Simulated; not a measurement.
# LaBi, a composed functional: a self-consistent calculation at fixed positions

Program: an electronic-structure code (development build), plane waves with its own PAW datasets. The cell is a known structure type with other elements put in, at an estimated volume. It was generated, and needn't be a real material.

## Input

Lengths are in Å, energies in eV and positions fractional. Keys for the starting density, mixing and convergence are left out.

```yaml
crystal:
  lattice:
    - [0.0, 3.259544, 3.259544]
    - [3.259544, 0.0, 3.259544]
    - [3.259544, 3.259544, 0.0]
  atoms:
    - { symbol: La, position: [0.0, 0.0, 0.0] }
    - { symbol: Bi, position: [0.5, 0.5, 0.5] }
kpoints:
  mp_grid: { grid: [5, 5, 5], shift: [0.0, 0.0, 0.0] }
magnetization:
  spin_polarized: false
scf:
  occupations: { method: fermi_dirac }
  lower_state_search: "off"
hamiltonian:
  pseudopotentials: { kind: paw }
  xc: { exchange: r2scan, correlation: pbesol }
basis:
  ecutwfc: 500
```

## Result

- Free energy: -18703.3638 eV per cell, -9351.6819 eV per atom (its zero depends on the PAW datasets)
- Energy extrapolated to zero smearing: -18703.3580 eV per cell
- Valence electrons: 26
- k-points at the start of the run: 10
- Spin: not polarised

Electrons near each atom are the smooth valence density's integral over a sphere (radii in Å: La 1.40, Bi 1.40). The spheres may overlap, only waves up to 11 Å⁻¹ are summed, and the values aren't ionic charges.

| Atom | Electrons |
|---|---|
| La 1 | 8.15 |
| Bi 2 | 13.13 |

Long-wave Fourier components of the smooth valence density, as its integral over the cell times exp(-iG·r), in electrons:

| h k l | d, Å | Re | Im |
|---|---|---|---|
| 0 0 1 | 3.764 | -4.42 | 0.00 |
| 0 1 0 | 3.764 | -4.42 | 0.00 |
| 1 0 0 | 3.764 | -4.42 | 0.00 |
| 1 1 1 | 3.764 | -4.42 | 0.00 |
| 0 1 1 | 3.260 | 13.2 | 0.00 |
| 1 0 1 | 3.260 | 13.2 | 0.00 |
| 1 1 0 | 3.260 | 13.2 | 0.00 |
| 0 1 -1 | 2.305 | 7.76 | 0.00 |
| 1 0 -1 | 2.305 | 7.76 | 0.00 |
| 1 1 2 | 2.305 | 7.76 | 0.00 |
| 1 2 1 | 2.305 | 7.76 | 0.00 |
| 1 -1 0 | 2.305 | 7.76 | 0.00 |
| 2 1 1 | 2.305 | 7.76 | 0.00 |
| 0 1 2 | 1.966 | -2.76 | 0.00 |

This state isn't known to be the ground state.
